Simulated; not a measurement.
# CuO2Ca2Br2, a composed functional: a self-consistent calculation at fixed positions

Program: an electronic-structure code (development build), plane waves with its own PAW datasets. The cell is strained, with displaced atoms. It was generated, and needn't be a real material.

## Input

Lengths are in Å, energies in eV and positions fractional. Keys for the starting density, mixing and convergence are left out.

```yaml
crystal:
  lattice:
    - [0.015035, 3.876858, -0.006256]
    - [3.802964, 0.015035, -0.024888]
    - [1.964441, 1.959883, -8.566679]
  atoms:
    - { symbol: Cu, position: [0.980208, 0.998193, 0.010959] }
    - { symbol: O, position: [0.511195, 0.023869, 0.009927] }
    - { symbol: O, position: [0.994976, 0.495495, 0.009004] }
    - { symbol: Ca, position: [0.425983, 0.424347, 0.175652] }
    - { symbol: Ca, position: [0.573721, 0.571277, 0.843085] }
    - { symbol: Br, position: [0.162813, 0.190096, 0.66452] }
    - { symbol: Br, position: [0.815133, 0.826506, 0.348301] }
kpoints:
  mp_grid: { grid: [5, 5, 2], shift: [0.5, 0.0, 0.5] }
magnetization:
  spin_polarized: false
scf:
  occupations: { method: fermi_dirac, width: 0.0203 }
  lower_state_search: "off"
hamiltonian:
  pseudopotentials: { kind: paw }
  xc: { exchange: r2scan, correlation: pbesol }
basis:
  ecutwfc: 500
```

## Result

- Free energy: -17034.0777 eV per cell, -2433.4397 eV per atom (its zero depends on the PAW datasets)
- Energy extrapolated to zero smearing: -17034.0767 eV per cell
- Valence electrons: 65
- k-points at the start of the run: 25
- Spin: not polarised

Electrons near each atom are the smooth valence density's integral over a sphere (radii in Å: Cu 1.40, O 0.95, Ca 1.40, Br 1.40). The spheres may overlap, only waves up to 11 Å⁻¹ are summed, and the values aren't ionic charges.

| Atom | Electrons |
|---|---|
| Cu 1 | 19.45 |
| O 2 | 5.81 |
| O 3 | 5.80 |
| Ca 4 | 8.54 |
| Ca 5 | 8.55 |
| Br 6 | 6.16 |
| Br 7 | 6.18 |

Long-wave Fourier components of the smooth valence density, as its integral over the cell times exp(-iG·r), in electrons:

| h k l | d, Å | Re | Im |
|---|---|---|---|
| 0 0 1 | 8.550 | 32.0 | -2.20 |
| 0 0 2 | 4.275 | 16.1 | -2.40 |
| 1 0 1 | 3.783 | 8.82 | 2.20 |
| 1 0 0 | 3.778 | 7.62 | 2.74 |
| 0 1 1 | 3.722 | 8.95 | -1.75 |
| 0 1 0 | 3.702 | 7.25 | -1.07 |
| 1 0 2 | 3.210 | 8.96 | 0.34 |
| 1 0 -1 | 3.201 | 7.28 | 2.54 |
| 0 1 2 | 3.183 | 8.74 | -1.96 |
| 0 1 -1 | 3.144 | 7.60 | 0.39 |
| 0 0 3 | 2.850 | 16.9 | -3.17 |
| 1 1 1 | 2.725 | 20.3 | 1.56 |
| 1 -1 0 | 2.704 | 20.0 | 1.62 |
| 1 1 2 | 2.605 | 7.55 | 1.32 |

This state isn't known to be the ground state.
